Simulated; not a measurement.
# Sc2Al2O2C2, a composed functional: a self-consistent calculation at fixed positions

Program: an electronic-structure code (development build), plane waves with its own PAW datasets. The cell is disordered. It was generated, and needn't be a real material.

## Input

Lengths are in Å, energies in eV and positions fractional. Keys for the starting density, mixing and convergence are left out.

```yaml
crystal:
  lattice:
    - [4.655782, -0.289309, -0.832539]
    - [0.615277, 4.265771, 0.658826]
    - [-0.534086, -0.208926, 5.153245]
  atoms:
    - { symbol: Sc, position: [0.712116, 0.204525, 0.738974] }
    - { symbol: Sc, position: [0.310576, 0.869911, 0.01807] }
    - { symbol: Al, position: [0.308239, 0.690032, 0.531498] }
    - { symbol: Al, position: [0.866488, 0.998506, 0.276268] }
    - { symbol: O, position: [0.929144, 0.739484, 0.649515] }
    - { symbol: O, position: [0.843561, 0.512165, 0.392544] }
    - { symbol: C, position: [0.086049, 0.398812, 0.205167] }
    - { symbol: C, position: [0.810955, 0.673696, 0.959545] }
kpoints:
  mp_grid: { grid: [4, 4, 4], shift: [0.0, 0.0, 0.5] }
magnetization:
  spin_polarized: false
scf:
  occupations: { method: fermi_dirac }
  lower_state_search: "off"
hamiltonian:
  pseudopotentials: { kind: paw }
  xc: { exchange: slater, correlation: vwn5 }
basis:
  ecutwfc: 420
```

## Result

- Free energy: -6793.4960 eV per cell, -849.1870 eV per atom (its zero depends on the PAW datasets)
- Energy extrapolated to zero smearing: -6793.4432 eV per cell
- Valence electrons: 48
- k-points at the start of the run: 32
- Spin: not polarised

Electrons near each atom are the smooth valence density's integral over a sphere (radii in Å: Sc 1.40, Al 1.40, O 0.95, C 1.06). The spheres may overlap, only waves up to 11 Å⁻¹ are summed, and the values aren't ionic charges.

| Atom | Electrons |
|---|---|
| Sc 1 | 9.71 |
| Sc 2 | 9.72 |
| Al 3 | 2.42 |
| Al 4 | 2.63 |
| O 5 | 5.65 |
| O 6 | 5.60 |
| C 7 | 3.54 |
| C 8 | 3.57 |

Long-wave Fourier components of the smooth valence density, as its integral over the cell times exp(-iG·r), in electrons:

| h k l | d, Å | Re | Im |
|---|---|---|---|
| 0 0 1 | 4.954 | 2.95 | 4.95 |
| 1 0 0 | 4.543 | 6.67 | 7.86 |
| 0 1 0 | 4.325 | -0.54 | 5.76 |
| 1 0 -1 | 3.943 | 3.00 | -6.40 |
| 0 1 1 | 3.462 | 8.49 | 8.46 |
| 1 1 0 | 3.269 | -0.02 | -2.23 |
| 0 1 -1 | 3.087 | 5.05 | -1.28 |
| 1 -1 0 | 3.011 | -12.1 | -8.81 |
| 1 0 1 | 2.961 | -12.2 | -9.39 |
| 1 -1 -1 | 2.944 | -6.10 | 3.77 |
| 1 1 -1 | 2.885 | 10.9 | -11.8 |
| 1 1 1 | 2.595 | -5.43 | 0.70 |
| 1 0 -2 | 2.487 | 1.27 | -6.44 |
| 0 0 2 | 2.477 | -0.46 | -1.94 |

This state isn't known to be the ground state.
